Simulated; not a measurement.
# P2Ni2Y, r2SCAN: a self-consistent calculation at fixed positions

Program: an electronic-structure code (development build), plane waves with its own PAW datasets. The cell is strained, with displaced atoms. It was generated, and needn't be a real material.

## Input

Lengths are in Å, energies in eV and positions fractional. Keys for the starting density, mixing and convergence are left out.

```yaml
crystal:
  lattice:
    - [-0.056882, 3.749969, -0.038927]
    - [3.677374, -0.056882, -0.042163]
    - [1.861226, 1.893611, -4.606103]
  atoms:
    - { symbol: P, position: [0.36446, 0.374927, 0.258012] }
    - { symbol: P, position: [0.622373, 0.617455, 0.747004] }
    - { symbol: Ni, position: [0.745796, 0.245635, 0.498911] }
    - { symbol: Ni, position: [0.257679, 0.73612, 0.497036] }
    - { symbol: "Y", position: [0.999408, 0.998099, 0.003936] }
kpoints:
  mp_grid: { grid: [5, 5, 4], shift: [0.5, 0.5, 0.5] }
magnetization:
  spin_polarized: false
scf:
  occupations: { method: fermi_dirac, width: 0.0854 }
  lower_state_search: "off"
hamiltonian:
  pseudopotentials: { kind: paw }
  xc: r2scan
basis:
  ecutwfc: 500
```

## Result

- Free energy: -17073.5371 eV per cell, -3414.7074 eV per atom (its zero depends on the PAW datasets)
- Energy extrapolated to zero smearing: -17073.5217 eV per cell
- Valence electrons: 57
- k-points at the start of the run: 50
- Spin: not polarised

Electrons near each atom are the smooth valence density's integral over a sphere (radii in Å: P 1.39, Ni 1.38, Y 1.40). The spheres may overlap, only waves up to 11 Å⁻¹ are summed, and the values aren't ionic charges.

| Atom | Electrons |
|---|---|
| P 1 | 5.59 |
| P 2 | 5.50 |
| Ni 3 | 18.73 |
| Ni 4 | 18.73 |
| Y 5 | 9.11 |

Long-wave Fourier components of the smooth valence density, as the integral over the cell of the density times exp(-iG·r), in electrons:

| h k l | d, Å | Re | Im |
|---|---|---|---|
| 0 0 1 | 4.564 | -24.2 | -0.60 |
| 1 0 1 | 3.493 | 3.82 | -0.22 |
| 1 0 0 | 3.442 | 1.85 | -0.10 |
| 0 1 1 | 3.437 | 4.10 | -0.03 |
| 0 1 0 | 3.382 | 1.90 | -0.06 |
| 1 -1 0 | 2.666 | -18.5 | 1.78 |
| 1 1 1 | 2.584 | -18.5 | -1.42 |
| 1 0 2 | 2.387 | 4.64 | -0.17 |
| 0 1 2 | 2.371 | 4.22 | -0.24 |
| 1 0 -1 | 2.338 | 6.03 | 0.16 |
| 0 1 -1 | 2.318 | 5.39 | 0.21 |
| 1 -1 -1 | 2.304 | 26.8 | -1.85 |
| 1 -1 1 | 2.300 | 27.0 | -1.43 |
| 0 0 2 | 2.282 | 25.2 | 0.48 |

This state isn't known to be the ground state. Spin polarisation was switched off, and a magnetic state may lie much lower.
